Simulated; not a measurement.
# Ge2O10Na2Nb2, a composed functional +U: a self-consistent calculation at fixed positions

Program: an electronic-structure code (development build), plane waves with its own PAW datasets. The cell is a slab in vacuum. It was generated, and needn't be a real material.

## Input

Lengths are in Å, energies in eV and positions fractional. Keys for the starting density, mixing and convergence are left out.

```yaml
crystal:
  lattice:
    - [5.810411, 0.0, 0.0]
    - [-1.653498, 5.492747, 0.0]
    - [0.0, 0.0, 14.332403]
  atoms:
    - { symbol: Ge, position: [0.508829, 0.874699, 0.206523] }
    - { symbol: Ge, position: [0.111697, 0.746083, 0.44496] }
    - { symbol: O, position: [0.559768, 0.151805, 0.274952] }
    - { symbol: O, position: [0.249512, 0.833454, 0.13729] }
    - { symbol: O, position: [0.052872, 0.46574, 0.377542] }
    - { symbol: O, position: [0.927486, 0.340777, 0.030294] }
    - { symbol: Na, position: [0.760576, 0.096748, 0.44637] }
    - { symbol: Na, position: [0.861266, 0.505888, 0.204366] }
    - { symbol: O, position: [0.47909, 0.351912, 0.448594] }
    - { symbol: O, position: [0.139264, 0.262642, 0.208634] }
    - { symbol: Nb, position: [0.314202, 0.301371, 0.329021] }
    - { symbol: Nb, position: [0.085413, 0.081716, 0.084907] }
    - { symbol: O, position: [0.76491, 0.884659, 0.135136] }
    - { symbol: O, position: [0.510928, 0.647464, 0.285757] }
    - { symbol: O, position: [0.407541, 0.293413, 0.044394] }
    - { symbol: O, position: [0.11389, 0.99239, 0.370744] }
kpoints:
  mp_grid: { grid: [3, 4, 1], shift: [0.5, 0.0, 0.0] }
magnetization:
  spin_polarized: false
scf:
  occupations: { method: cold, width: 0.066 }
  lower_state_search: "off"
hamiltonian:
  pseudopotentials: { kind: paw }
  xc: { exchange: { rpbe: 0.32, slater: 0.68 }, correlation: pbesol }
  hubbard:
    projectors: all-electron-ortho-atomic
    sites: [{ species: Nb, l: d, u_eff: 2.14 }]
basis:
  ecutwfc: 420
```

## Result

- Free energy: -25847.6160 eV per cell, -1615.4760 eV per atom (its zero depends on the PAW datasets)
- Energy extrapolated to zero smearing: -25847.6201 eV per cell
- Valence electrons: 132
- k-points at the start of the run: 7
- Spin: not polarised

Electrons near each atom are the smooth valence density's integral over a sphere (radii in Å: Ge 1.40, O 0.95, Na 1.40, Nb 1.40). The spheres may overlap, only waves up to 11 Å⁻¹ are summed, and the values aren't ionic charges.

| Atom | Electrons |
|---|---|
| Ge 1 | 14.71 |
| Ge 2 | 13.45 |
| O 3 | 5.70 |
| O 4 | 5.68 |
| O 5 | 5.64 |
| O 6 | 5.32 |
| Na 7 | 8.19 |
| Na 8 | 8.25 |
| O 9 | 5.53 |
| O 10 | 5.65 |
| Nb 11 | 11.90 |
| Nb 12 | 11.44 |
| O 13 | 5.69 |
| O 14 | 5.72 |
| O 15 | 5.37 |
| O 16 | 5.76 |

Eigenvalues of the Hubbard occupation matrices (for one spin):

- Nb 11 4d: 0.23 0.30 0.31 0.34 0.36
- Nb 12 4d: 0.27 0.29 0.30 0.31 0.36

Long-wave Fourier components of the smooth valence density, as its integral over the cell times exp(-iG·r), in electrons:

| h k l | d, Å | Re | Im |
|---|---|---|---|
| 0 0 1 | 14.332 | -5.45 | -86.0 |
| 0 0 2 | 7.166 | -4.89 | 1.70 |
| 1 0 0 | 5.564 | 4.94 | -16.4 |
| 0 1 0 | 5.493 | 10.5 | -11.0 |
| 1 0 1 | 5.187 | -9.80 | 8.76 |
| 1 0 -1 | 5.187 | 10.9 | 0.00 |
| 0 1 1 | 5.129 | 3.31 | -12.2 |
| 0 1 -1 | 5.129 | 9.85 | 1.86 |
| 0 0 3 | 4.777 | -9.43 | -24.1 |
| 1 -1 0 | 4.633 | -0.73 | -0.28 |
| 1 -1 1 | 4.409 | 11.5 | 7.39 |
| 1 -1 -1 | 4.409 | 3.77 | 7.76 |
| 1 0 2 | 4.395 | 29.1 | -2.59 |
| 1 0 -2 | 4.395 | 12.4 | -1.75 |

This state isn't known to be the ground state.
